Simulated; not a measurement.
# YBaFe2S5, r2SCAN: a self-consistent calculation at fixed positions

Program: an electronic-structure code (development build), plane waves with its own PAW datasets. The cell is a known structure type with other elements put in, then strained and with its atoms displaced. It was generated, and needn't be a real material.

## Input

Lengths are in Å, energies in eV and positions fractional. Keys for the starting density, mixing and convergence are left out.

```yaml
crystal:
  lattice:
    - [4.526678, -0.003543, -0.006401]
    - [-0.00353, 4.515373, -0.003188]
    - [-0.01232, -0.00616, 8.738029]
  atoms:
    - { symbol: "Y", position: [0.961522, 0.013266, 0.503621] }
    - { symbol: Ba, position: [0.000991, 0.987718, 0.98876] }
    - { symbol: Fe, position: [0.527109, 0.483541, 0.272215] }
    - { symbol: Fe, position: [0.518225, 0.492374, 0.740163] }
    - { symbol: S, position: [0.480776, 0.480307, 0.994271] }
    - { symbol: S, position: [0.518445, 0.999443, 0.31755] }
    - { symbol: S, position: [0.550073, 0.974406, 0.672115] }
    - { symbol: S, position: [0.990574, 0.493597, 0.319541] }
    - { symbol: S, position: [0.006287, 0.493895, 0.698788] }
kpoints:
  mp_grid: { grid: [4, 4, 2], shift: [0.0, 0.0, 0.0] }
magnetization:
  spin_polarized: false
scf:
  occupations: { method: fermi_dirac }
  lower_state_search: "off"
hamiltonian:
  pseudopotentials: { kind: paw }
  xc: r2scan
basis:
  ecutwfc: 500
```

## Result

- Free energy: -23334.0360 eV per cell, -2592.6707 eV per atom (its zero depends on the PAW datasets)
- Energy extrapolated to zero smearing: -23333.8848 eV per cell
- Valence electrons: 83
- k-points at the start of the run: 20
- Spin: not polarised

Electrons near each atom are the smooth valence density's integral over a sphere (radii in Å: Y 1.40, Ba 1.40, Fe 1.40, S 1.32). The spheres may overlap, only waves up to 11 Å⁻¹ are summed, and the values aren't ionic charges.

| Atom | Electrons |
|---|---|
| Y 1 | 9.03 |
| Ba 2 | 7.32 |
| Fe 3 | 15.88 |
| Fe 4 | 15.93 |
| S 5 | 5.44 |
| S 6 | 5.53 |
| S 7 | 5.58 |
| S 8 | 5.54 |
| S 9 | 5.51 |

Long-wave Fourier components of the smooth valence density, as its integral over the cell times exp(-iG·r), in electrons:

| h k l | d, Å | Re | Im |
|---|---|---|---|
| 0 0 1 | 8.738 | -7.74 | 1.21 |
| 1 0 0 | 4.527 | -17.6 | 7.05 |
| 0 1 0 | 4.515 | -17.9 | -2.40 |
| 0 0 2 | 4.369 | -20.1 | 3.20 |
| 1 0 -1 | 4.024 | -2.81 | -3.99 |
| 1 0 1 | 4.015 | -2.03 | -2.78 |
| 0 1 -1 | 4.014 | -2.32 | 0.63 |
| 0 1 1 | 4.009 | -4.83 | 0.44 |
| 1 -1 0 | 3.199 | 23.5 | -1.69 |
| 1 1 0 | 3.194 | 23.9 | 0.81 |
| 1 0 -2 | 3.148 | 28.1 | -1.99 |
| 0 1 -2 | 3.142 | 29.1 | 3.49 |
| 1 0 2 | 3.139 | 28.0 | -4.13 |
| 0 1 2 | 3.138 | 30.3 | -1.31 |

This state isn't known to be the ground state.
